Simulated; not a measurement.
# La3Br3Sn, r2SCAN: a self-consistent calculation at fixed positions

Program: an electronic-structure code (development build), plane waves with its own PAW datasets. The cell is a known structure type with other elements put in, then strained and with its atoms displaced. It was generated, and needn't be a real material.

## Input

Lengths are in Å, energies in eV and positions fractional. Keys for the starting density, mixing and convergence are left out.

```yaml
crystal:
  lattice:
    - [6.200106, -0.012755, 0.020912]
    - [-0.012755, 6.155492, 0.01042]
    - [0.020912, 0.01042, 5.975747]
  atoms:
    - { symbol: La, position: [0.497247, 0.50381, 0.995279] }
    - { symbol: La, position: [0.004542, 0.500259, 0.507678] }
    - { symbol: La, position: [0.49239, 0.003421, 0.497123] }
    - { symbol: Br, position: [0.499983, 0.000424, 0.006317] }
    - { symbol: Br, position: [0.001201, 0.5037, 0.993262] }
    - { symbol: Br, position: [0.001612, 0.002578, 0.502089] }
    - { symbol: Sn, position: [0.50374, 0.499059, 0.510691] }
kpoints:
  mp_grid: { grid: [3, 3, 3], shift: [0.5, 0.5, 0.5] }
magnetization:
  spin_polarized: false
scf:
  occupations: { method: gaussian, width: 0.2998 }
  lower_state_search: "off"
hamiltonian:
  pseudopotentials: { kind: paw }
  xc: r2scan
basis:
  ecutwfc: 500
```

## Result

- Free energy: -33222.5144 eV per cell, -4746.0735 eV per atom (its zero depends on the PAW datasets)
- Energy extrapolated to zero smearing: -33222.4558 eV per cell
- Valence electrons: 68
- k-points at the start of the run: 14
- Spin: not polarised

Electrons near each atom are the smooth valence density's integral over a sphere (radii in Å: La 1.40, Br 1.40, Sn 1.40). The spheres may overlap, only waves up to 11 Å⁻¹ are summed, and the values aren't ionic charges.

| Atom | Electrons |
|---|---|
| La 1 | 8.25 |
| La 2 | 8.23 |
| La 3 | 8.23 |
| Br 4 | 6.20 |
| Br 5 | 6.19 |
| Br 6 | 6.17 |
| Sn 7 | 12.62 |

Long-wave Fourier components of the smooth valence density, as its integral over the cell times exp(-iG·r), in electrons:

| h k l | d, Å | Re | Im |
|---|---|---|---|
| 1 0 0 | 6.200 | -15.0 | -0.60 |
| 0 1 0 | 6.155 | -14.9 | -0.01 |
| 0 0 1 | 5.976 | -14.8 | 1.40 |
| 1 -1 0 | 4.377 | -0.20 | -0.37 |
| 1 1 0 | 4.359 | -0.18 | -0.17 |
| 1 0 1 | 4.317 | -0.18 | 0.11 |
| 0 1 1 | 4.295 | -0.16 | -1.15 |
| 1 0 -1 | 4.288 | -0.13 | 0.18 |
| 0 1 -1 | 4.280 | -0.12 | 2.16 |
| 1 -1 1 | 3.535 | -5.22 | 1.28 |
| 1 1 1 | 3.534 | -5.21 | 1.00 |
| 1 -1 -1 | 3.527 | -5.22 | -0.04 |
| 1 1 -1 | 3.510 | -5.19 | -0.32 |
| 2 0 0 | 3.100 | 30.1 | -0.17 |

This state isn't known to be the ground state.
